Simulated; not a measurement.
# ReBr6Hf2, PBE: a self-consistent calculation at fixed positions

Program: an electronic-structure code (development build), plane waves with its own PAW datasets. The cell is a known structure type with other elements put in, then strained and with its atoms displaced. It was generated, and needn't be a real material.

## Input

Lengths are in Å, energies in eV and positions fractional. Keys for the starting density, mixing and convergence are left out.

```yaml
crystal:
  lattice:
    - [0.046754, 4.797039, 4.950682]
    - [5.041401, -0.020015, 5.01745]
    - [4.954667, 4.777073, 0.06672]
  atoms:
    - { symbol: Re, position: [0.990838, 0.993026, 0.006575] }
    - { symbol: Br, position: [0.766646, 0.235283, 0.256574] }
    - { symbol: Br, position: [0.269731, 0.761856, 0.227191] }
    - { symbol: Br, position: [0.245702, 0.763018, 0.756983] }
    - { symbol: Br, position: [0.750699, 0.221171, 0.766827] }
    - { symbol: Br, position: [0.233466, 0.226933, 0.7713] }
    - { symbol: Br, position: [0.737466, 0.763219, 0.246903] }
    - { symbol: Hf, position: [0.241626, 0.25435, 0.262512] }
    - { symbol: Hf, position: [0.735134, 0.762379, 0.769703] }
kpoints:
  mp_grid: { grid: [3, 3, 3], shift: [0.0, 0.5, 0.5] }
magnetization:
  spin_polarized: false
scf:
  occupations: { method: fermi_dirac }
  lower_state_search: "off"
hamiltonian:
  pseudopotentials: { kind: paw }
  xc: pbe
basis:
  ecutwfc: 420
```

## Result

- Free energy: -59006.1322 eV per cell, -6556.2369 eV per atom (its zero depends on the PAW datasets)
- Energy extrapolated to zero smearing: -59005.9578 eV per cell
- Valence electrons: 109
- k-points at the start of the run: 14
- Spin: not polarised

Electrons near each atom are the smooth valence density's integral over a sphere (radii in Å: Re 1.40, Br 1.40, Hf 1.40). The spheres may overlap, only waves up to 11 Å⁻¹ are summed, and the values aren't ionic charges.

| Atom | Electrons |
|---|---|
| Re 1 | 14.22 |
| Br 2 | 6.13 |
| Br 3 | 6.18 |
| Br 4 | 6.17 |
| Br 5 | 6.26 |
| Br 6 | 6.20 |
| Br 7 | 6.18 |
| Hf 8 | 23.45 |
| Hf 9 | 23.46 |

Long-wave Fourier components of the smooth valence density, as its integral over the cell times exp(-iG·r), in electrons:

| h k l | d, Å | Re | Im |
|---|---|---|---|
| 0 1 0 | 5.729 | 17.2 | 0.61 |
| 1 1 1 | 5.698 | 11.3 | 0.85 |
| 1 0 0 | 5.630 | 11.7 | 0.66 |
| 0 0 1 | 5.599 | 15.6 | -0.64 |
| 0 1 1 | 4.973 | -20.9 | 7.54 |
| 1 1 0 | 4.949 | -21.6 | -1.36 |
| 1 0 1 | 4.797 | -21.5 | 1.39 |
| 1 2 1 | 3.556 | 39.8 | -3.77 |
| 1 -1 0 | 3.467 | 39.5 | 6.43 |
| 1 0 -1 | 3.462 | 39.1 | 5.80 |
| 2 1 1 | 3.445 | 39.6 | -0.66 |
| 0 1 -1 | 3.444 | 39.9 | 2.12 |
| 1 1 2 | 3.438 | 38.9 | -5.87 |
| 0 2 1 | 3.017 | 6.42 | 1.07 |

This state isn't known to be the ground state.
